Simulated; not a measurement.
# Te4K4Mn2, a composed functional: a self-consistent calculation at fixed positions

Program: an electronic-structure code (development build), plane waves with its own PAW datasets. The cell matches entry 1539897 of the Crystallography Open Database, at 0.991 times its volume per atom.

## Input

Lengths are in Å, energies in eV and positions fractional. Keys for the starting density, mixing and convergence are left out.

```yaml
crystal:
  lattice:
    - [0.0, 0.0, 6.851113]
    - [7.454186, 0.0, 0.0]
    - [3.727093, 7.030041, -3.425556]
  atoms:
    - { symbol: Te, position: [0.8911, 0.31, 0.7822] }
    - { symbol: Te, position: [0.1089, 0.69, 0.2178] }
    - { symbol: Te, position: [0.6089, 0.0922, 0.2178] }
    - { symbol: Te, position: [0.3911, 0.9078, 0.7822] }
    - { symbol: K, position: [0.1445, 0.1835, 0.289] }
    - { symbol: K, position: [0.8555, 0.8165, 0.711] }
    - { symbol: K, position: [0.3555, 0.4725, 0.711] }
    - { symbol: K, position: [0.6445, 0.5275, 0.289] }
    - { symbol: Mn, position: [0.25, 0.0, 0.0] }
    - { symbol: Mn, position: [0.75, 0.0, 0.0] }
kpoints:
  mp_grid: { grid: [3, 3, 3], shift: [0.0, 0.0, 0.5] }
magnetization:
  spin_polarized: false
scf:
  occupations: { method: fermi_dirac, width: 0.0518 }
  lower_state_search: "off"
hamiltonian:
  pseudopotentials: { kind: paw }
  xc: { exchange: { b88: 0.87, pbe: 0.13 }, correlation: pbe }
basis:
  ecutwfc: 420
```

## Result

- Free energy: -41973.3718 eV per cell, -4197.3372 eV per atom (its zero depends on the PAW datasets)
- Energy extrapolated to zero smearing: -41973.3066 eV per cell
- Valence electrons: 130
- k-points at the start of the run: 8
- Spin: not polarised

Electrons near each atom are the smooth valence density's integral over a sphere (radii in Å: Te 1.40, K 1.40, Mn 1.40). The spheres may overlap, only waves up to 11 Å⁻¹ are summed, and the values aren't ionic charges.

| Atom | Electrons |
|---|---|
| Te 1 | 14.15 |
| Te 2 | 14.15 |
| Te 3 | 14.15 |
| Te 4 | 14.15 |
| K 5 | 7.83 |
| K 6 | 7.83 |
| K 7 | 7.83 |
| K 8 | 7.83 |
| Mn 9 | 14.14 |
| Mn 10 | 14.14 |

Long-wave Fourier components of the smooth valence density, as its integral over the cell times exp(-iG·r), in electrons:

| h k l | d, Å | Re | Im |
|---|---|---|---|
| 0 0 1 | 7.030 | 31.9 | 0.00 |
| 0 1 0 | 6.586 | 31.9 | 0.00 |
| 0 1 1 | 6.586 | 31.9 | 0.00 |
| 1 1 -1 | 4.098 | -22.5 | 0.00 |
| 1 -1 0 | 4.098 | -22.5 | 0.00 |
| 1 -1 -2 | 4.098 | 22.5 | 0.00 |
| 1 1 1 | 4.098 | 22.5 | 0.00 |
| 0 1 2 | 3.968 | 27.8 | 0.00 |
| 0 1 -1 | 3.968 | 27.8 | 0.00 |
| 0 2 1 | 3.727 | -26.5 | 0.00 |
| 0 0 2 | 3.515 | -36.9 | 0.00 |
| 2 0 -1 | 3.426 | 42.0 | 0.00 |
| 0 2 0 | 3.293 | 18.0 | 0.00 |
| 0 2 2 | 3.293 | 18.0 | 0.00 |

This state isn't known to be the ground state.
